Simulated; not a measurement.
# Hg2Yb, PBE +U: a self-consistent calculation at fixed positions

Program: an electronic-structure code (development build), plane waves with its own PAW datasets. The cell is strained, with displaced atoms. It was generated, and needn't be a real material.

## Input

Lengths are in Å, energies in eV and positions fractional. Keys for the starting density, mixing and convergence are left out.

```yaml
crystal:
  lattice:
    - [2.518325, 4.165011, -0.086178]
    - [-2.415996, 4.105931, 0.045858]
    - [-0.095305, -0.016803, 3.587757]
  atoms:
    - { symbol: Hg, position: [0.315846, 0.321681, 0.458355] }
    - { symbol: Hg, position: [0.659598, 0.657664, 0.511059] }
    - { symbol: Yb, position: [0.007694, 0.016708, 0.96947] }
kpoints:
  mp_grid: { grid: [4, 4, 5], shift: [0.5, 0.5, 0.5] }
magnetization:
  spin_polarized: true
scf:
  occupations: { method: methfessel_paxton, width: 0.1969 }
hamiltonian:
  pseudopotentials: { kind: paw }
  xc: pbe
  hubbard:
    projectors: all-electron-ortho-atomic
    sites: [{ species: Yb, l: f, u_eff: 6.21 }]
basis:
  ecutwfc: 420
```

## Result

- Free energy: -41422.6909 eV per cell, -13807.5636 eV per atom (its zero depends on the PAW datasets)
- Energy extrapolated to zero smearing: -41422.6919 eV per cell
- Valence electrons: 64
- k-points at the start of the run: 40
- Spin: collinear, with every site's spin moment under 0.01 μB

Electrons near each atom are the smooth valence density's integral over a sphere (radii in Å: Hg 1.40, Yb 1.40). The spheres may overlap, only waves up to 11 Å⁻¹ are summed, and the values aren't ionic charges.

| Atom | Electrons |
|---|---|
| Hg 1 | 18.70 |
| Hg 2 | 18.69 |
| Yb 3 | 22.10 |

Eigenvalues of the Hubbard occupation matrices (spin up; spin down):

- Yb 3 4f: 0.99 0.99 1.00 1.00 1.00 1.00 1.00; 0.99 0.99 1.00 1.00 1.00 1.00 1.00

Long-wave Fourier components of the smooth valence density, as the integral over the cell of the density times exp(-iG·r), in electrons:

| h k l | d, Å | Re | Im |
|---|---|---|---|
| 1 0 0 | 4.279 | 4.72 | -2.09 |
| 0 1 0 | 4.189 | 3.95 | -3.03 |
| 1 1 0 | 4.134 | 2.68 | -5.29 |
| 0 0 1 | 3.584 | -10.2 | 0.76 |
| 1 0 -1 | 2.818 | 29.9 | -4.06 |
| 0 1 1 | 2.780 | 23.6 | 2.65 |
| 1 1 -1 | 2.720 | 23.5 | -4.85 |
| 1 1 1 | 2.697 | 30.2 | 4.18 |
| 1 0 1 | 2.681 | 22.3 | 3.44 |
| 0 1 -1 | 2.670 | 28.8 | -4.92 |
| 1 -1 0 | 2.464 | 34.9 | 1.07 |
| 2 1 0 | 2.430 | 33.6 | 1.50 |
| 1 2 0 | 2.381 | 32.8 | 0.43 |
| 2 0 0 | 2.139 | 3.42 | -2.71 |

This state isn't known to be the ground state.
